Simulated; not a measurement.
# Li2InAg, PBE: a self-consistent calculation at fixed positions

Program: an electronic-structure code (development build), plane waves with its own PAW datasets. The cell is a known structure type with other elements put in, then strained and with its atoms displaced. It was generated, and needn't be a real material.

## Input

Lengths are in Å, energies in eV and positions fractional. Keys for the starting density, mixing and convergence are left out.

```yaml
crystal:
  lattice:
    - [0.005852, 3.318637, 3.329789]
    - [3.323196, 0.005381, 3.33026]
    - [3.335078, 3.33099, -0.006501]
  atoms:
    - { symbol: Li, position: [0.283088, 0.241468, 0.231727] }
    - { symbol: Li, position: [0.736267, 0.651428, 0.819831] }
    - { symbol: In, position: [0.55987, 0.481417, 0.474126] }
    - { symbol: Ag, position: [0.06331, 0.875431, 0.986446] }
kpoints:
  mp_grid: { grid: [5, 5, 5], shift: [0.5, 0.5, 0.5] }
magnetization:
  spin_polarized: false
scf:
  occupations: { method: fermi_dirac }
  lower_state_search: "off"
hamiltonian:
  pseudopotentials: { kind: paw }
  xc: pbe
basis:
  ecutwfc: 420
```

## Result

- Free energy: -13598.4300 eV per cell, -3399.6075 eV per atom (its zero depends on the PAW datasets)
- Energy extrapolated to zero smearing: -13598.4005 eV per cell
- Valence electrons: 38
- k-points at the start of the run: 63
- Spin: not polarised

Electrons near each atom are the smooth valence density's integral over a sphere (radii in Å: Li 1.40, In 1.40, Ag 1.40). The spheres may overlap, only waves up to 11 Å⁻¹ are summed, and the values aren't ionic charges.

| Atom | Electrons |
|---|---|
| Li 1 | 2.83 |
| Li 2 | 2.84 |
| In 3 | 11.45 |
| Ag 4 | 18.02 |

Long-wave Fourier components of the smooth valence density, as the integral over the cell of the density times exp(-iG·r), in electrons:

| h k l | d, Å | Re | Im |
|---|---|---|---|
| 0 0 1 | 3.854 | 6.81 | -0.42 |
| 1 1 1 | 3.844 | 4.67 | 7.60 |
| 0 1 0 | 3.835 | 0.20 | 8.89 |
| 1 0 0 | 3.835 | 4.42 | -2.31 |
| 1 1 0 | 3.333 | 17.1 | 2.01 |
| 0 1 1 | 3.326 | 12.7 | 12.0 |
| 1 0 1 | 3.322 | 17.1 | -5.06 |
| 1 1 2 | 2.357 | 17.6 | 5.60 |
| 1 0 -1 | 2.357 | 16.9 | -7.43 |
| 0 1 -1 | 2.356 | 16.0 | 7.56 |
| 1 2 1 | 2.352 | 11.6 | 11.0 |
| 2 1 1 | 2.351 | 18.3 | -1.78 |
| 1 -1 0 | 2.344 | 11.9 | -13.3 |
| 1 1 -1 | 2.012 | 1.92 | 3.62 |

This state isn't known to be the ground state.
